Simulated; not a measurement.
# LaS2Rb, a composed functional: a self-consistent calculation at fixed positions

Program: an electronic-structure code (development build), plane waves with its own PAW datasets. The cell matches entry 4030785 of the Crystallography Open Database, at 1.013 times its volume per atom.

## Input

Lengths are in Å, energies in eV and positions fractional. Keys for the starting density, mixing and convergence are left out.

```yaml
crystal:
  lattice:
    - [4.31452, 0.0, 0.0]
    - [-2.15726, 3.736489, 0.0]
    - [-2.15726, 1.245496, 7.676281]
  atoms:
    - { symbol: La, position: [0.5, 0.5, 0.5] }
    - { symbol: S, position: [0.2337, 0.7663, 0.7011] }
    - { symbol: S, position: [0.7663, 0.2337, 0.2989] }
    - { symbol: Rb, position: [0.0, 0.0, 0.0] }
kpoints:
  mp_grid: { grid: [5, 5, 3], shift: [0.5, 0.5, 0.0] }
magnetization:
  spin_polarized: false
scf:
  occupations: { method: fermi_dirac }
  lower_state_search: "off"
hamiltonian:
  pseudopotentials: { kind: paw }
  xc: { exchange: { b88: 0.56, rpw86: 0.44 }, correlation: lda }
basis:
  ecutwfc: 420
```

## Result

- Free energy: -11548.8890 eV per cell, -2887.2223 eV per atom (its zero depends on the PAW datasets)
- Energy extrapolated to zero smearing: -11548.8890 eV per cell
- Valence electrons: 32
- k-points at the start of the run: 24
- Spin: not polarised

Electrons near each atom are the smooth valence density's integral over a sphere (radii in Å: La 1.40, S 1.32, Rb 1.40). The spheres may overlap, only waves up to 11 Å⁻¹ are summed, and the values aren't ionic charges.

| Atom | Electrons |
|---|---|
| La 1 | 8.15 |
| S 2 | 5.41 |
| S 3 | 5.41 |
| Rb 4 | 7.48 |

Long-wave Fourier components of the smooth valence density, as its integral over the cell times exp(-iG·r), in electrons:

| h k l | d, Å | Re | Im |
|---|---|---|---|
| 0 0 1 | 7.676 | -4.66 | 0.00 |
| 0 0 2 | 3.838 | 4.76 | 0.00 |
| 0 1 0 | 3.688 | 0.65 | 0.00 |
| 1 0 0 | 3.688 | 0.65 | 0.00 |
| 1 -1 -1 | 3.688 | 0.65 | 0.00 |
| 1 0 -1 | 3.554 | 3.29 | 0.00 |
| 1 -1 0 | 3.554 | 3.29 | 0.00 |
| 0 1 1 | 3.554 | 3.29 | 0.00 |
| 0 1 -1 | 3.134 | 14.2 | 0.00 |
| 1 0 1 | 3.134 | 14.2 | 0.00 |
| 1 -1 -2 | 3.134 | 14.2 | 0.00 |
| 0 1 2 | 2.902 | 2.73 | 0.00 |
| 1 0 -2 | 2.902 | 2.73 | 0.00 |
| 1 -1 1 | 2.902 | 2.73 | 0.00 |

This state isn't known to be the ground state.
